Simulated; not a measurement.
# Yb2Mn2Cu4, PBE +U: a self-consistent calculation at fixed positions

Program: an electronic-structure code (development build), plane waves with its own PAW datasets. The cell is a known structure type with other elements put in, at an estimated volume. It was generated, and needn't be a real material.

## Input

Lengths are in Å, energies in eV and positions fractional. Keys for the starting density, mixing and convergence are left out.

```yaml
crystal:
  lattice:
    - [4.070458, 0.0, 0.0]
    - [2.035229, -4.98153047, 0.0]
    - [0.0, 0.0, -6.8751068]
  atoms:
    - { symbol: Yb, position: [0.4359, 0.1282, 0.75] }
    - { symbol: Yb, position: [0.5641, 0.8718, 0.25] }
    - { symbol: Mn, position: [0.7144, 0.5712, 0.75] }
    - { symbol: Mn, position: [0.2856, 0.4288, 0.25] }
    - { symbol: Cu, position: [0.151, 0.698, 0.946] }
    - { symbol: Cu, position: [0.849, 0.302, 0.446] }
    - { symbol: Cu, position: [0.849, 0.302, 0.054] }
    - { symbol: Cu, position: [0.151, 0.698, 0.554] }
kpoints:
  mp_grid: { grid: [5, 4, 3], shift: [0.5, 0.0, 0.0] }
magnetization:
  spin_polarized: true
scf:
  occupations: { method: fermi_dirac }
hamiltonian:
  pseudopotentials: { kind: paw }
  xc: pbe
  hubbard:
    projectors: all-electron-ortho-atomic
    sites:
      - { species: Cu, l: d, u_eff: 3.98 }
      - { species: Mn, l: d, u_eff: 2.32 }
      - { species: Yb, l: f, u_eff: 6.02 }
basis:
  ecutwfc: 420
```

## Result

- Free energy: -61882.7126 eV per cell, -7735.3391 eV per atom (its zero depends on the PAW datasets)
- Energy extrapolated to zero smearing: -61882.6404 eV per cell
- Valence electrons: 154
- k-points at the start of the run: 22
- Spin: collinear
- Total spin moment of the cell: about 8.3 μB

Electrons near each atom are the smooth valence density's integral over a sphere (radii in Å: Yb 1.40, Mn 1.40, Cu 1.40). The spheres may overlap, only waves up to 11 Å⁻¹ are summed, and the values aren't ionic charges. The spin moments are the program's own, from other spheres that don't overlap.

| Atom | Electrons | Spin moment, μB |
|---|---|---|
| Yb 1 | 22.17 | 0.01 |
| Yb 2 | 22.17 | 0.01 |
| Mn 3 | 14.36 | 3.91 |
| Mn 4 | 14.36 | 3.91 |
| Cu 5 | 18.62 | 0.05 |
| Cu 6 | 18.62 | 0.05 |
| Cu 7 | 18.62 | 0.05 |
| Cu 8 | 18.62 | 0.05 |

Long-wave Fourier components of the smooth valence density, as its integral over the cell times exp(-iG·r), in electrons:

| h k l | d, Å | Re | Im |
|---|---|---|---|
| 0 1 0 | 4.981 | -16.8 | 0.00 |
| 0 1 1 | 4.034 | -3.39 | 0.00 |
| 0 1 -1 | 4.034 | 3.39 | 0.00 |
| 1 0 0 | 3.768 | -2.03 | 0.00 |
| 1 1 0 | 3.768 | -2.03 | 0.00 |
| 0 0 2 | 3.438 | -9.69 | 0.00 |
| 1 0 1 | 3.304 | 8.87 | 0.00 |
| 1 0 -1 | 3.304 | -8.87 | 0.00 |
| 1 1 1 | 3.304 | -8.87 | 0.00 |
| 1 1 -1 | 3.304 | 8.87 | 0.00 |
| 0 1 2 | 2.829 | -18.4 | 0.00 |
| 0 1 -2 | 2.829 | -18.4 | 0.00 |
| 1 2 0 | 2.573 | -50.5 | 0.00 |
| 1 -1 0 | 2.573 | -50.5 | 0.00 |

This state isn't known to be the ground state.
